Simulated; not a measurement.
# Ba2Br2F2, PBE with spin-orbit coupling: a self-consistent calculation at fixed positions

Program: an electronic-structure code (development build), plane waves with its own PAW datasets. The cell matches entry 9011174 of the Crystallography Open Database, at 1.029 times its volume per atom.

## Input

Lengths are in Å, energies in eV and positions fractional. Keys for the starting density, mixing and convergence are left out.

```yaml
crystal:
  lattice:
    - [4.551401, 0.0, 0.0]
    - [0.0, 4.551401, 0.0]
    - [0.0, 0.0, 7.512639]
  atoms:
    - { symbol: Ba, position: [0.25, 0.25, 0.1911] }
    - { symbol: Ba, position: [0.75, 0.75, 0.8089] }
    - { symbol: Br, position: [0.25, 0.25, 0.6497] }
    - { symbol: Br, position: [0.75, 0.75, 0.3503] }
    - { symbol: F, position: [0.75, 0.25, 0.0] }
    - { symbol: F, position: [0.25, 0.75, 0.0] }
kpoints:
  mp_grid: { grid: [4, 4, 3], shift: [0.5, 0.5, 0.5] }
magnetization:
  noncollinear: true
  spin_orbit: true
scf:
  occupations: { method: gaussian, width: 0.0362 }
hamiltonian:
  pseudopotentials: { kind: paw_fr }
  xc: pbe
basis:
  ecutwfc: 420
```

## Result

- Free energy: -19105.5966 eV per cell, -3184.2661 eV per atom (its zero depends on the PAW datasets)
- Energy extrapolated to zero smearing: -19105.5966 eV per cell
- Valence electrons: 48
- k-points at the start of the run: 6
- Spin: spinor wavefunctions, with every site's spin moment under 0.01 μB

Electrons near each atom are the smooth valence density's integral over a sphere (radii in Å: Ba 1.40, Br 1.40, F 0.96). The spheres may overlap, only waves up to 11 Å⁻¹ are summed, and the values aren't ionic charges.

| Atom | Electrons |
|---|---|
| Ba 1 | 7.33 |
| Ba 2 | 7.33 |
| Br 3 | 6.11 |
| Br 4 | 6.11 |
| F 5 | 6.70 |
| F 6 | 6.70 |

Long-wave Fourier components of the smooth valence density, as its integral over the cell times exp(-iG·r), in electrons:

| h k l | d, Å | Re | Im |
|---|---|---|---|
| 0 0 1 | 7.513 | 12.2 | 0.00 |
| 0 1 1 | 3.893 | -2.53 | 0.00 |
| 0 1 -1 | 3.893 | 2.53 | 0.00 |
| 1 0 1 | 3.893 | -2.53 | 0.00 |
| 1 0 -1 | 3.893 | 2.53 | 0.00 |
| 0 0 2 | 3.756 | 2.60 | 0.00 |
| 1 1 0 | 3.218 | -2.84 | 0.00 |
| 1 -1 0 | 3.218 | 2.84 | 0.00 |
| 1 1 1 | 2.958 | 11.9 | 0.00 |
| 1 1 -1 | 2.958 | 11.9 | 0.00 |
| 1 -1 1 | 2.958 | -11.9 | 0.00 |
| 1 -1 -1 | 2.958 | -11.9 | 0.00 |
| 0 1 2 | 2.897 | -9.50 | 0.00 |
| 0 1 -2 | 2.897 | 9.50 | 0.00 |

This state isn't known to be the ground state.
